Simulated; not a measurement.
# AgGd, r2SCAN0: a self-consistent calculation at fixed positions

Program: an electronic-structure code (development build), plane waves with its own PAW datasets. The cell matches entry 1509357 of the Crystallography Open Database, at 0.961 times its volume per atom.

## Input

Lengths are in Å, energies in eV and positions fractional. Keys for the starting density, mixing and convergence are left out.

```yaml
crystal:
  lattice:
    - [3.62371632, 0.0, 0.0]
    - [0.0, 3.62371632, 0.0]
    - [0.0, 0.0, 3.62371632]
  atoms:
    - { symbol: Ag, position: [0.0, 0.0, 0.0], spin: 0.0 }
    - { symbol: Gd, position: [0.5, 0.5, 0.5], spin: 7.0 }
kpoints:
  mp_grid: { grid: [5, 5, 5], shift: [0, 0, 0] }
magnetization:
  spin_polarized: true
scf:
  occupations: { method: gaussian, width: 0.0946 }
hamiltonian:
  pseudopotentials: { kind: paw }
  xc: r2scan0
basis:
  ecutwfc: 500
```

## Result

- Free energy: -16948.0313 eV per cell, -8474.0156 eV per atom (its zero depends on the PAW datasets)
- Energy extrapolated to zero smearing: -16948.0309 eV per cell
- Valence electrons: 37
- k-points at the start of the run: 10
- Spin: collinear
- Total spin moment of the cell: about 7.1 μB

Electrons near each atom are the smooth valence density's integral over a sphere (radii in Å: Ag 1.40, Gd 1.40). The spheres may overlap, only waves up to 11 Å⁻¹ are summed, and the values aren't ionic charges. The spin moments are the program's own, from other spheres that don't overlap.

| Atom | Electrons | Spin moment, μB |
|---|---|---|
| Ag 1 | 18.21 | -0.04 |
| Gd 2 | 15.59 | 7.07 |

Long-wave Fourier components of the smooth valence density, as its integral over the cell times exp(-iG·r), in electrons:

| h k l | d, Å | Re | Im |
|---|---|---|---|
| 0 0 1 | 3.624 | 2.39 | 0.00 |
| 0 1 0 | 3.624 | 2.41 | 0.00 |
| 1 0 0 | 3.624 | 2.41 | 0.00 |
| 0 1 1 | 2.562 | 19.9 | 0.00 |
| 0 1 -1 | 2.562 | 19.9 | 0.00 |
| 1 0 1 | 2.562 | 19.9 | 0.00 |
| 1 0 -1 | 2.562 | 19.9 | 0.00 |
| 1 1 0 | 2.562 | 20.0 | 0.00 |
| 1 -1 0 | 2.562 | 20.0 | 0.00 |
| 1 1 1 | 2.092 | 1.71 | 0.00 |
| 1 1 -1 | 2.092 | 1.71 | 0.00 |
| 1 -1 1 | 2.092 | 1.71 | 0.00 |
| 1 -1 -1 | 2.092 | 1.71 | 0.00 |
| 0 0 2 | 1.812 | 12.7 | 0.00 |

This state isn't known to be the ground state.
